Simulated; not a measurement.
# Y6B4, HSE06: a self-consistent calculation at fixed positions

Program: an electronic-structure code (development build), plane waves with its own PAW datasets. The cell is a known structure type with other elements put in, then strained and with its atoms displaced. It was generated, and needn't be a real material.

## Input

Lengths are in Å, energies in eV and positions fractional. Keys for the starting density, mixing and convergence are left out.

```yaml
crystal:
  lattice:
    - [6.937534, -0.127864, -0.05078]
    - [-0.127864, 6.975483, -0.027033]
    - [-0.026831, -0.014283, 3.634775]
  atoms:
    - { symbol: "Y", position: [0.989283, 0.014494, 0.017341] }
    - { symbol: "Y", position: [0.487691, 0.501303, 0.003027] }
    - { symbol: "Y", position: [0.159394, 0.704302, 0.514235] }
    - { symbol: "Y", position: [0.329122, 0.165242, 0.52242] }
    - { symbol: "Y", position: [0.83625, 0.339009, 0.524282] }
    - { symbol: "Y", position: [0.662323, 0.824281, 0.507881] }
    - { symbol: B, position: [0.402856, 0.886621, 0.9566] }
    - { symbol: B, position: [0.126725, 0.383727, 0.974202] }
    - { symbol: B, position: [0.629315, 0.087656, 0.02973] }
    - { symbol: B, position: [0.895663, 0.60983, 0.960247] }
kpoints:
  mp_grid: { grid: [2, 2, 3], shift: [0, 0, 0] }
magnetization:
  spin_polarized: false
scf:
  occupations: { method: fermi_dirac }
hamiltonian:
  pseudopotentials: { kind: paw }
  xc: hse06
basis:
  ecutwfc: 420
```

## Result

The hybrid ran on the mesh above. Its free energy and density were then corrected to a 3×3×5 mesh, by adding the change that a PBE run showed between the two meshes.

- Free energy: -23729.2346 eV per cell, -2372.9235 eV per atom (its zero depends on the PAW datasets)
- Valence electrons: 78
- k-points at the start of the run: 8
- Spin: not polarised

Electrons near each atom are the smooth valence density's integral over a sphere (radii in Å: Y 1.40, B 1.15). The spheres may overlap, only waves up to 11 Å⁻¹ are summed, and the values aren't ionic charges.

| Atom | Electrons |
|---|---|
| Y 1 | 9.11 |
| Y 2 | 9.03 |
| Y 3 | 9.05 |
| Y 4 | 9.04 |
| Y 5 | 9.04 |
| Y 6 | 9.11 |
| B 7 | 2.71 |
| B 8 | 2.62 |
| B 9 | 2.66 |
| B 10 | 2.63 |

Long-wave Fourier components of the smooth valence density, as its integral over the cell times exp(-iG·r), in electrons:

| h k l | d, Å | Re | Im |
|---|---|---|---|
| 0 1 0 | 6.972 | 1.59 | 0.85 |
| 1 0 0 | 6.933 | 0.49 | -0.07 |
| 1 -1 0 | 5.009 | 3.29 | 0.47 |
| 1 1 0 | 4.828 | 3.09 | -1.44 |
| 0 0 1 | 3.634 | -5.62 | 3.01 |
| 0 2 0 | 3.486 | -0.76 | 0.79 |
| 2 0 0 | 3.467 | 1.36 | 1.18 |
| 1 0 -1 | 3.239 | -0.93 | 0.02 |
| 0 1 -1 | 3.234 | -0.83 | -0.24 |
| 0 1 1 | 3.212 | -0.67 | -2.28 |
| 1 0 1 | 3.199 | 0.33 | 0.15 |
| 1 -2 0 | 3.162 | 9.64 | 2.30 |
| 2 -1 0 | 3.151 | -14.2 | -2.03 |
| 1 2 0 | 3.069 | -11.7 | 1.30 |

This state isn't known to be the ground state.
